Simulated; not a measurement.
# PtCaH3, a composed functional: a self-consistent calculation at fixed positions

Program: an electronic-structure code (development build), plane waves with its own PAW datasets. The cell is a known structure type with other elements put in, at an estimated volume. It was generated, and needn't be a real material.

## Input

Lengths are in Å, energies in eV and positions fractional. Keys for the starting density, mixing and convergence are left out.

```yaml
crystal:
  lattice:
    - [3.629991, 0.0, 0.0]
    - [0.0, 3.629991, 0.0]
    - [0.0, 0.0, 3.629991]
  atoms:
    - { symbol: Pt, position: [0.0, 0.0, 0.0] }
    - { symbol: Ca, position: [0.5, 0.5, 0.5] }
    - { symbol: H, position: [0.5, 0.0, 0.0] }
    - { symbol: H, position: [0.0, 0.5, 0.0] }
    - { symbol: H, position: [0.0, 0.0, 0.5] }
kpoints:
  mp_grid: { grid: [5, 5, 5], shift: [0.0, 0.0, 0.0] }
magnetization:
  spin_polarized: false
scf:
  occupations: { method: gaussian, width: 0.0154 }
  lower_state_search: "off"
hamiltonian:
  pseudopotentials: { kind: paw }
  xc: { exchange: { pbe: 0.71, b88: 0.29 }, correlation: pbesol }
basis:
  ecutwfc: 420
```

## Result

- Free energy: -14422.2472 eV per cell, -2884.4494 eV per atom (its zero depends on the PAW datasets)
- Energy extrapolated to zero smearing: -14422.2463 eV per cell
- Valence electrons: 31
- k-points at the start of the run: 10
- Spin: not polarised

Electrons near each atom are the smooth valence density's integral over a sphere (radii in Å: Pt 1.40, Ca 1.40, H 0.66). The spheres may overlap, only waves up to 11 Å⁻¹ are summed, and the values aren't ionic charges.

| Atom | Electrons |
|---|---|
| Pt 1 | 17.40 |
| Ca 2 | 8.54 |
| H 3 | 0.70 |
| H 4 | 0.70 |
| H 5 | 0.70 |

Long-wave Fourier components of the smooth valence density, as its integral over the cell times exp(-iG·r), in electrons:

| h k l | d, Å | Re | Im |
|---|---|---|---|
| 0 0 1 | 3.630 | 6.95 | 0.00 |
| 0 1 0 | 3.630 | 6.95 | 0.00 |
| 1 0 0 | 3.630 | 6.95 | 0.00 |
| 0 1 1 | 2.567 | 13.5 | 0.00 |
| 0 1 -1 | 2.567 | 13.5 | 0.00 |
| 1 0 1 | 2.567 | 13.5 | 0.00 |
| 1 0 -1 | 2.567 | 13.5 | 0.00 |
| 1 1 0 | 2.567 | 13.5 | 0.00 |
| 1 -1 0 | 2.567 | 13.5 | 0.00 |
| 1 1 1 | 2.096 | 1.61 | 0.00 |
| 1 1 -1 | 2.096 | 1.61 | 0.00 |
| 1 -1 1 | 2.096 | 1.61 | 0.00 |
| 1 -1 -1 | 2.096 | 1.61 | 0.00 |
| 0 0 2 | 1.815 | 9.34 | 0.00 |

This state isn't known to be the ground state.
